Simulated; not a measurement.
# Bi2Mg2Ba, r2SCAN: a self-consistent calculation at fixed positions

Program: an electronic-structure code (development build), plane waves with its own PAW datasets. The cell is strained, with displaced atoms. It was generated, and needn't be a real material.

## Input

Lengths are in Å, energies in eV and positions fractional. Keys for the starting density, mixing and convergence are left out.

```yaml
crystal:
  lattice:
    - [2.444405, 4.258639, -0.020459]
    - [-2.451038, 4.262468, -0.004453]
    - [-0.027072, -0.024326, 8.133392]
  atoms:
    - { symbol: Bi, position: [0.34698, 0.277378, 0.261155] }
    - { symbol: Bi, position: [0.585304, 0.67189, 0.735754] }
    - { symbol: Mg, position: [0.370007, 0.332419, 0.641984] }
    - { symbol: Mg, position: [0.645648, 0.700455, 0.355897] }
    - { symbol: Ba, position: [0.99715, 0.034719, 0.055413] }
kpoints:
  mp_grid: { grid: [4, 4, 3], shift: [0.5, 0.5, 0.5] }
magnetization:
  spin_polarized: false
scf:
  occupations: { method: fermi_dirac }
  lower_state_search: "off"
hamiltonian:
  pseudopotentials: { kind: paw }
  xc: r2scan
basis:
  ecutwfc: 500
```

## Result

- Free energy: -34641.6242 eV per cell, -6928.3248 eV per atom (its zero depends on the PAW datasets)
- Energy extrapolated to zero smearing: -34641.6221 eV per cell
- Valence electrons: 60
- k-points at the start of the run: 24
- Spin: not polarised

Electrons near each atom are the smooth valence density's integral over a sphere (radii in Å: Bi 1.40, Mg 1.40, Ba 1.40). The spheres may overlap, only waves up to 11 Å⁻¹ are summed, and the values aren't ionic charges.

| Atom | Electrons |
|---|---|
| Bi 1 | 13.17 |
| Bi 2 | 13.05 |
| Mg 3 | 8.90 |
| Mg 4 | 8.89 |
| Ba 5 | 7.41 |

Long-wave Fourier components of the smooth valence density, as the integral over the cell of the density times exp(-iG·r), in electrons:

| h k l | d, Å | Re | Im |
|---|---|---|---|
| 0 0 1 | 8.133 | -5.94 | -2.84 |
| 1 1 0 | 4.261 | -9.64 | -3.26 |
| 0 1 0 | 4.248 | -7.96 | -1.66 |
| 1 0 0 | 4.242 | -20.3 | -2.73 |
| 0 0 2 | 4.067 | -20.2 | -3.87 |
| 1 1 -1 | 3.783 | 3.33 | -7.85 |
| 1 0 -1 | 3.775 | 15.8 | 4.76 |
| 0 1 1 | 3.769 | 0.99 | -7.08 |
| 1 1 1 | 3.765 | 14.7 | 5.50 |
| 0 1 -1 | 3.761 | 16.6 | 4.27 |
| 1 0 1 | 3.748 | 7.98 | -4.86 |
| 1 1 -2 | 2.950 | 0.11 | 6.32 |
| 1 0 -2 | 2.948 | 24.3 | 3.27 |
| 0 1 2 | 2.942 | -1.96 | -0.27 |

This state isn't known to be the ground state.
